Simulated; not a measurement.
# Ca4Si6Ag2, r2SCAN: a self-consistent calculation at fixed positions

Program: an electronic-structure code (development build), plane waves with its own PAW datasets. The cell is a slab in vacuum. It was generated, and needn't be a real material.

## Input

Lengths are in Å, energies in eV and positions fractional. Keys for the starting density, mixing and convergence are left out.

```yaml
crystal:
  lattice:
    - [8.203071, 0.0, 0.0]
    - [4.199396, 7.12464, 0.0]
    - [0.0, 0.0, 12.71554]
  atoms:
    - { symbol: Ca, position: [0.108749, 0.881293, 0.250689] }
    - { symbol: Ca, position: [0.610421, 0.38836, 0.250081] }
    - { symbol: Ca, position: [0.610965, 0.885327, 0.250671] }
    - { symbol: Ca, position: [0.114409, 0.383352, 0.244045] }
    - { symbol: Si, position: [0.446106, 0.702233, 0.084559] }
    - { symbol: Si, position: [0.803797, 0.033101, 0.08796] }
    - { symbol: Si, position: [0.287473, 0.543994, 0.079694] }
    - { symbol: Si, position: [0.962909, 0.203952, 0.081254] }
    - { symbol: Si, position: [0.280732, 0.032627, 0.091129] }
    - { symbol: Si, position: [0.963599, 0.7117, 0.080509] }
    - { symbol: Ag, position: [0.791105, 0.544714, 0.084158] }
    - { symbol: Ag, position: [0.452438, 0.202624, 0.078415] }
kpoints:
  mp_grid: { grid: [3, 3, 1], shift: [0.0, 0.5, 0.0] }
magnetization:
  spin_polarized: false
scf:
  occupations: { method: fermi_dirac }
  lower_state_search: "off"
hamiltonian:
  pseudopotentials: { kind: paw }
  xc: r2scan
basis:
  ecutwfc: 500
```

## Result

- Free energy: -26326.5290 eV per cell, -2193.8774 eV per atom (its zero depends on the PAW datasets)
- Energy extrapolated to zero smearing: -26326.4211 eV per cell
- Valence electrons: 102
- k-points at the start of the run: 5
- Spin: not polarised

Electrons near each atom are the smooth valence density's integral over a sphere (radii in Å: Ca 1.40, Si 1.40, Ag 1.40). The spheres may overlap, only waves up to 11 Å⁻¹ are summed, and the values aren't ionic charges.

| Atom | Electrons |
|---|---|
| Ca 1 | 8.39 |
| Ca 2 | 8.32 |
| Ca 3 | 8.32 |
| Ca 4 | 8.35 |
| Si 5 | 3.45 |
| Si 6 | 3.42 |
| Si 7 | 3.49 |
| Si 8 | 3.45 |
| Si 9 | 3.48 |
| Si 10 | 3.47 |
| Ag 11 | 18.31 |
| Ag 12 | 18.27 |

Long-wave Fourier components of the smooth valence density, as its integral over the cell times exp(-iG·r), in electrons:

| h k l | d, Å | Re | Im |
|---|---|---|---|
| 0 0 1 | 12.716 | 52.3 | -67.3 |
| 1 1 0 | 7.151 | -14.8 | -0.16 |
| 0 1 0 | 7.125 | -9.50 | -9.01 |
| 1 0 0 | 7.067 | -9.42 | 8.88 |
| 0 0 2 | 6.358 | -6.66 | -46.3 |
| 1 1 1 | 6.233 | -13.5 | 7.06 |
| 1 1 -1 | 6.233 | -12.5 | -7.21 |
| 0 1 1 | 6.215 | -12.1 | -3.63 |
| 0 1 -1 | 6.215 | -4.26 | -13.1 |
| 1 0 1 | 6.177 | -3.39 | 11.6 |
| 1 0 -1 | 6.177 | -12.5 | 3.00 |
| 1 1 2 | 4.752 | -8.45 | 13.1 |
| 1 1 -2 | 4.752 | -6.45 | -11.9 |
| 0 1 2 | 4.744 | -11.9 | 2.71 |

This state isn't known to be the ground state.
